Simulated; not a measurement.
# O3Sn2K2, PBE: a self-consistent calculation at fixed positions

Program: an electronic-structure code (development build), plane waves with its own PAW datasets. The cell is strained, with displaced atoms. It was generated, and needn't be a real material.

## Input

Lengths are in Å, energies in eV and positions fractional. Keys for the starting density, mixing and convergence are left out.

```yaml
crystal:
  lattice:
    - [3.107075, 1.728334, 4.896016]
    - [-3.135835, 1.754301, 4.904666]
    - [0.008108, -3.588376, 4.938698]
  atoms:
    - { symbol: O, position: [0.992441, 0.027993, 0.468013] }
    - { symbol: O, position: [0.466383, 0.013959, 0.012588] }
    - { symbol: O, position: [0.009424, 0.491269, 0.984822] }
    - { symbol: Sn, position: [0.226313, 0.217547, 0.261114] }
    - { symbol: Sn, position: [0.800579, 0.756922, 0.698545] }
    - { symbol: K, position: [0.992385, 0.009395, 0.984732] }
    - { symbol: K, position: [0.539068, 0.498169, 0.484267] }
kpoints:
  mp_grid: { grid: [4, 4, 4], shift: [0.0, 0.5, 0.5] }
magnetization:
  spin_polarized: false
scf:
  occupations: { method: fermi_dirac }
  lower_state_search: "off"
hamiltonian:
  pseudopotentials: { kind: paw }
  xc: pbe
basis:
  ecutwfc: 420
```

## Result

- Free energy: -16827.5019 eV per cell, -2403.9288 eV per atom (its zero depends on the PAW datasets)
- Energy extrapolated to zero smearing: -16827.5019 eV per cell
- Valence electrons: 64
- k-points at the start of the run: 32
- Spin: not polarised

Electrons near each atom are the smooth valence density's integral over a sphere (radii in Å: O 0.95, Sn 1.40, K 1.40). The spheres may overlap, only waves up to 11 Å⁻¹ are summed, and the values aren't ionic charges.

| Atom | Electrons |
|---|---|
| O 1 | 5.82 |
| O 2 | 5.60 |
| O 3 | 5.58 |
| Sn 4 | 12.82 |
| Sn 5 | 12.23 |
| K 6 | 7.83 |
| K 7 | 7.82 |

Long-wave Fourier components of the smooth valence density, as its integral over the cell times exp(-iG·r), in electrons:

| h k l | d, Å | Re | Im |
|---|---|---|---|
| 0 1 0 | 5.068 | 8.12 | -2.12 |
| 0 0 1 | 5.035 | 1.44 | -1.64 |
| 1 0 0 | 5.027 | 10.9 | 0.32 |
| 1 1 1 | 4.913 | -19.9 | -0.03 |
| 1 0 1 | 4.369 | -13.0 | -2.71 |
| 0 1 1 | 4.359 | -12.5 | -5.05 |
| 1 1 0 | 4.289 | -12.1 | -2.80 |
| 1 -1 0 | 3.121 | 22.2 | -3.29 |
| 0 1 -1 | 3.099 | 21.8 | -0.09 |
| 1 0 -1 | 3.077 | 20.3 | -6.49 |
| 1 1 2 | 3.051 | 21.3 | 5.26 |
| 1 2 1 | 3.038 | 20.9 | 3.95 |
| 2 1 1 | 3.024 | 20.2 | -0.23 |
| 1 -1 1 | 2.661 | -13.4 | -0.91 |

This state isn't known to be the ground state.
